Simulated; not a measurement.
# Ag2Mg2As2K2Re2Sb2, r2SCAN: a self-consistent calculation at fixed positions

Program: an electronic-structure code (development build), plane waves with its own PAW datasets. The cell is a stack of two films. It was generated, and needn't be a real material.

## Input

Lengths are in Å, energies in eV and positions fractional. Keys for the starting density, mixing and convergence are left out.

```yaml
crystal:
  lattice:
    - [4.44648, 0.038086, 0.036466]
    - [-2.190256, 3.849836, 0.046749]
    - [0.151051, 0.31081, 18.631529]
  atoms:
    - { symbol: Ag, position: [0.538529, 0.725962, 0.146256] }
    - { symbol: Ag, position: [0.808342, 0.301041, 0.347033] }
    - { symbol: Mg, position: [0.202547, 0.056638, 0.107176] }
    - { symbol: Mg, position: [0.536524, 0.764401, 0.321638] }
    - { symbol: As, position: [0.601641, 0.700783, 0.02104] }
    - { symbol: As, position: [0.95505, 0.466026, 0.231071] }
    - { symbol: K, position: [0.185598, 0.18122, 0.892905] }
    - { symbol: K, position: [0.318469, 0.306267, 0.603371] }
    - { symbol: Re, position: [0.568262, 0.908857, 0.758333] }
    - { symbol: Re, position: [0.876363, 0.549332, 0.462956] }
    - { symbol: Sb, position: [0.509898, 0.884083, 0.466969] }
    - { symbol: Sb, position: [0.980415, 0.61806, 0.744341] }
kpoints:
  mp_grid: { grid: [5, 5, 1], shift: [0.5, 0.5, 0.5] }
magnetization:
  spin_polarized: false
scf:
  occupations: { method: fermi_dirac }
  lower_state_search: "off"
hamiltonian:
  pseudopotentials: { kind: paw }
  xc: r2scan
basis:
  ecutwfc: 500
```

## Result

- Free energy: -66626.8665 eV per cell, -5552.2389 eV per atom (its zero depends on the PAW datasets)
- Energy extrapolated to zero smearing: -66626.7188 eV per cell
- Valence electrons: 166
- k-points at the start of the run: 13
- Spin: not polarised

Electrons near each atom are the smooth valence density's integral over a sphere (radii in Å: Ag 1.40, Mg 1.40, As 1.40, K 1.40, Re 1.40, Sb 1.40). The spheres may overlap, only waves up to 11 Å⁻¹ are summed, and the values aren't ionic charges.

| Atom | Electrons |
|---|---|
| Ag 1 | 18.25 |
| Ag 2 | 18.70 |
| Mg 3 | 8.82 |
| Mg 4 | 9.25 |
| As 5 | 13.99 |
| As 6 | 14.18 |
| K 7 | 7.84 |
| K 8 | 7.86 |
| Re 9 | 13.67 |
| Re 10 | 13.82 |
| Sb 11 | 13.50 |
| Sb 12 | 13.47 |

Long-wave Fourier components of the smooth valence density, as its integral over the cell times exp(-iG·r), in electrons:

| h k l | d, Å | Re | Im |
|---|---|---|---|
| 0 0 1 | 18.622 | -8.13 | -28.2 |
| 0 0 2 | 9.311 | -13.4 | 3.10 |
| 0 0 3 | 6.207 | -8.18 | -37.2 |
| 0 0 4 | 4.655 | 12.9 | 2.18 |
| 1 0 0 | 3.882 | -14.8 | 24.1 |
| 0 1 0 | 3.867 | -14.3 | 26.0 |
| 1 -1 0 | 3.827 | -17.9 | 20.1 |
| 1 0 1 | 3.824 | 9.97 | -8.46 |
| 0 1 1 | 3.811 | 8.67 | 25.9 |
| 1 0 -1 | 3.778 | -26.2 | -16.4 |
| 0 1 -1 | 3.761 | 7.22 | -1.53 |
| 1 -1 -1 | 3.750 | 20.8 | -2.75 |
| 1 -1 1 | 3.746 | 47.9 | 19.9 |
| 0 0 5 | 3.724 | -9.52 | 18.4 |

This state isn't known to be the ground state.
